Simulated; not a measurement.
# Sm2O2, r2SCAN: a self-consistent calculation at fixed positions

Program: an electronic-structure code (development build), plane waves with its own PAW datasets. The cell is a known structure type with other elements put in, at an estimated volume. It was generated, and needn't be a real material.

## Input

Lengths are in Å, energies in eV and positions fractional. Keys for the starting density, mixing and convergence are left out.

```yaml
crystal:
  lattice:
    - [5.08608483, 2.54304242, 2.54304242]
    - [2.54304242, 5.08608483, 2.54304242]
    - [2.54304242, 2.54304242, 5.08608483]
  atoms:
    - { symbol: Sm, position: [0.0, 0.0, 0.0], spin: 6.0 }
    - { symbol: Sm, position: [0.5, 0.5, 0.5], spin: 6.0 }
    - { symbol: O, position: [0.25, 0.25, 0.25] }
    - { symbol: O, position: [0.75, 0.75, 0.75] }
kpoints:
  mp_grid: { grid: [6, 6, 6], shift: [0.0, 0.0, 0.0] }
magnetization:
  spin_polarized: true
scf:
  occupations: { method: fermi_dirac, width: 0.0672 }
hamiltonian:
  pseudopotentials: { kind: paw }
  xc: r2scan
basis:
  ecutwfc: 500
```

## Result

- Free energy: -17660.6613 eV per cell, -4415.1653 eV per atom (its zero depends on the PAW datasets)
- Energy extrapolated to zero smearing: -17660.6299 eV per cell
- Valence electrons: 44
- k-points at the start of the run: 112 (the crystal's symmetry wasn't imposed)
- Spin: collinear
- Total spin moment of the cell: about 11.8 μB

Electrons near each atom are the smooth valence density's integral over a sphere (radii in Å: Sm 1.40, O 0.95). The spheres may overlap, only waves up to 11 Å⁻¹ are summed, and the values aren't ionic charges. The spin moments are the program's own, from other spheres that don't overlap.

| Atom | Electrons | Spin moment, μB |
|---|---|---|
| Sm 1 | 13.84 | 5.56 |
| Sm 2 | 13.84 | 5.56 |
| O 3 | 5.67 | -0.07 |
| O 4 | 5.67 | -0.07 |

Long-wave Fourier components of the smooth valence density, as its integral over the cell times exp(-iG·r), in electrons:

| h k l | d, Å | Re | Im |
|---|---|---|---|
| 2 2 2 | 2.937 | 8.26 | 0.00 |
| 0 1 1 | 2.937 | 8.25 | 0.00 |
| 1 0 1 | 2.937 | 8.25 | 0.00 |
| 1 1 0 | 2.937 | 8.26 | 0.00 |
| 1 2 1 | 2.543 | 22.9 | 0.00 |
| 1 1 2 | 2.543 | 22.9 | 0.00 |
| 2 1 1 | 2.543 | 22.9 | 0.00 |
| 2 3 2 | 1.958 | -0.02 | 0.00 |
| 3 2 2 | 1.958 | 0.02 | 0.00 |
| 2 3 3 | 1.798 | 13.5 | 0.00 |
| 3 3 2 | 1.798 | 13.4 | 0.00 |
| 3 2 3 | 1.798 | 13.5 | 0.00 |
| 1 -1 0 | 1.798 | 13.5 | 0.00 |
| 0 1 -1 | 1.798 | 13.5 | 0.00 |

This state isn't known to be the ground state. An open f shell has many self-consistent states, and a run often ends in a higher one.
